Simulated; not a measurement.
# KRu4O8, PBE: a self-consistent calculation at fixed positions

Program: an electronic-structure code (development build), plane waves with its own PAW datasets. The cell is strained, with displaced atoms. It was generated, and needn't be a real material.

## Input

Lengths are in Å, energies in eV and positions fractional. Keys for the starting density, mixing and convergence are left out.

```yaml
crystal:
  lattice:
    - [-0.005686, -0.022662, 3.231279]
    - [5.022275, -5.094313, 1.642385]
    - [5.062891, 5.129243, -1.660303]
  atoms:
    - { symbol: K, position: [0.555868, 0.96564, 0.989967] }
    - { symbol: Ru, position: [0.072207, 0.173428, 0.508774] }
    - { symbol: Ru, position: [0.336267, 0.487995, 0.195641] }
    - { symbol: Ru, position: [0.872568, 0.844561, 0.456908] }
    - { symbol: Ru, position: [0.613446, 0.510446, 0.822671] }
    - { symbol: O, position: [0.248633, 0.950684, 0.369364] }
    - { symbol: O, position: [0.180587, 0.658726, 0.957643] }
    - { symbol: O, position: [0.839871, 0.06389, 0.658639] }
    - { symbol: O, position: [0.85341, 0.373421, 0.049978] }
    - { symbol: O, position: [0.213813, 0.401479, 0.705891] }
    - { symbol: O, position: [0.547091, 0.300209, 0.386395] }
    - { symbol: O, position: [0.791217, 0.616584, 0.302048] }
    - { symbol: O, position: [0.410277, 0.67921, 0.601198] }
kpoints:
  mp_grid: { grid: [6, 3, 3], shift: [0.0, 0.0, 0.0] }
magnetization:
  spin_polarized: false
scf:
  occupations: { method: fermi_dirac }
  lower_state_search: "off"
hamiltonian:
  pseudopotentials: { kind: paw }
  xc: pbe
basis:
  ecutwfc: 420
```

## Result

- Free energy: -29581.9092 eV per cell, -2275.5315 eV per atom (its zero depends on the PAW datasets)
- Energy extrapolated to zero smearing: -29581.7482 eV per cell
- Valence electrons: 121
- k-points at the start of the run: 28
- Spin: not polarised

Electrons near each atom are the smooth valence density's integral over a sphere (radii in Å: K 1.40, Ru 1.40, O 0.95). The spheres may overlap, only waves up to 11 Å⁻¹ are summed, and the values aren't ionic charges.

| Atom | Electrons |
|---|---|
| K 1 | 7.83 |
| Ru 2 | 16.02 |
| Ru 3 | 15.56 |
| Ru 4 | 15.76 |
| Ru 5 | 15.99 |
| O 6 | 5.84 |
| O 7 | 5.63 |
| O 8 | 5.71 |
| O 9 | 5.70 |
| O 10 | 5.76 |
| O 11 | 5.76 |
| O 12 | 5.69 |
| O 13 | 5.60 |

Long-wave Fourier components of the smooth valence density, as its integral over the cell times exp(-iG·r), in electrons:

| h k l | d, Å | Re | Im |
|---|---|---|---|
| 0 0 1 | 7.196 | -17.6 | -3.07 |
| 0 1 0 | 7.147 | -15.9 | 1.26 |
| 0 1 -1 | 5.100 | -25.8 | 3.50 |
| 0 1 1 | 5.043 | -20.8 | 2.61 |
| 0 0 2 | 3.598 | 10.8 | 7.47 |
| 0 2 0 | 3.574 | 16.7 | 2.33 |
| 0 1 -2 | 3.228 | 35.2 | -1.66 |
| 0 2 -1 | 3.215 | 12.0 | 1.22 |
| 0 1 2 | 3.199 | 18.4 | 4.27 |
| 0 2 1 | 3.186 | 28.0 | 4.58 |
| 1 1 -1 | 3.093 | -10.2 | -4.58 |
| 1 0 -1 | 3.080 | -11.0 | 1.81 |
| 1 1 0 | 3.074 | 12.0 | 1.94 |
| 1 0 0 | 3.068 | -0.53 | 0.18 |

This state isn't known to be the ground state.
